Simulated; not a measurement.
# K2Sn2Sb2, HSE06: a self-consistent calculation at fixed positions

Program: an electronic-structure code (development build), plane waves with its own PAW datasets. The cell is strained, with displaced atoms. It was generated, and needn't be a real material.

## Input

Lengths are in Å, energies in eV and positions fractional. Keys for the starting density, mixing and convergence are left out.

```yaml
crystal:
  lattice:
    - [2.285118, 3.943623, -0.002076]
    - [-2.078002, 3.824045, 0.056176]
    - [-0.175973, 0.094358, 11.963424]
  atoms:
    - { symbol: K, position: [0.315773, 0.402746, 0.705005] }
    - { symbol: K, position: [0.614376, 0.683512, 0.19977] }
    - { symbol: Sn, position: [0.953903, 0.995267, 0.004982] }
    - { symbol: Sn, position: [0.980672, 0.010716, 0.49819] }
    - { symbol: Sb, position: [0.311259, 0.337127, 0.399885] }
    - { symbol: Sb, position: [0.752067, 0.607631, 0.869614] }
kpoints:
  mp_grid: { grid: [3, 3, 1], shift: [0, 0, 0] }
magnetization:
  spin_polarized: false
scf:
  occupations: { method: fermi_dirac }
hamiltonian:
  pseudopotentials: { kind: paw }
  xc: hse06
basis:
  ecutwfc: 420
```

## Result

The hybrid ran on the mesh above. Its free energy and density were then corrected to a 5×5×2 mesh, by adding the change that a PBE run showed between the two meshes.

- Free energy: -28112.6478 eV per cell, -4685.4413 eV per atom (its zero depends on the PAW datasets)
- Valence electrons: 76
- k-points at the start of the run: 5
- Spin: not polarised

Electrons near each atom are the smooth valence density's integral over a sphere (radii in Å: K 1.40, Sn 1.40, Sb 1.40). The spheres may overlap, only waves up to 11 Å⁻¹ are summed, and the values aren't ionic charges.

| Atom | Electrons |
|---|---|
| K 1 | 7.90 |
| K 2 | 7.85 |
| Sn 3 | 12.18 |
| Sn 4 | 12.28 |
| Sb 5 | 13.22 |
| Sb 6 | 13.18 |

Long-wave Fourier components of the smooth valence density, as its integral over the cell times exp(-iG·r), in electrons:

| h k l | d, Å | Re | Im |
|---|---|---|---|
| 0 0 1 | 11.959 | -1.54 | 1.59 |
| 0 0 2 | 5.979 | 14.5 | 16.2 |
| 0 0 3 | 3.986 | -5.42 | -5.08 |
| 1 0 0 | 3.890 | 8.35 | 3.12 |
| 1 1 0 | 3.879 | 3.02 | 4.13 |
| 1 0 -1 | 3.719 | 6.48 | 15.3 |
| 0 1 0 | 3.714 | -1.68 | -0.69 |
| 1 1 1 | 3.707 | -0.23 | -14.3 |
| 1 0 1 | 3.680 | -2.13 | 23.1 |
| 1 1 -1 | 3.673 | -0.23 | -12.2 |
| 0 1 1 | 3.579 | -2.13 | 9.55 |
| 0 1 -1 | 3.515 | 0.98 | 20.1 |
| 1 0 -2 | 3.287 | 22.6 | 1.72 |
| 1 1 2 | 3.278 | 17.9 | -4.70 |

This state isn't known to be the ground state.
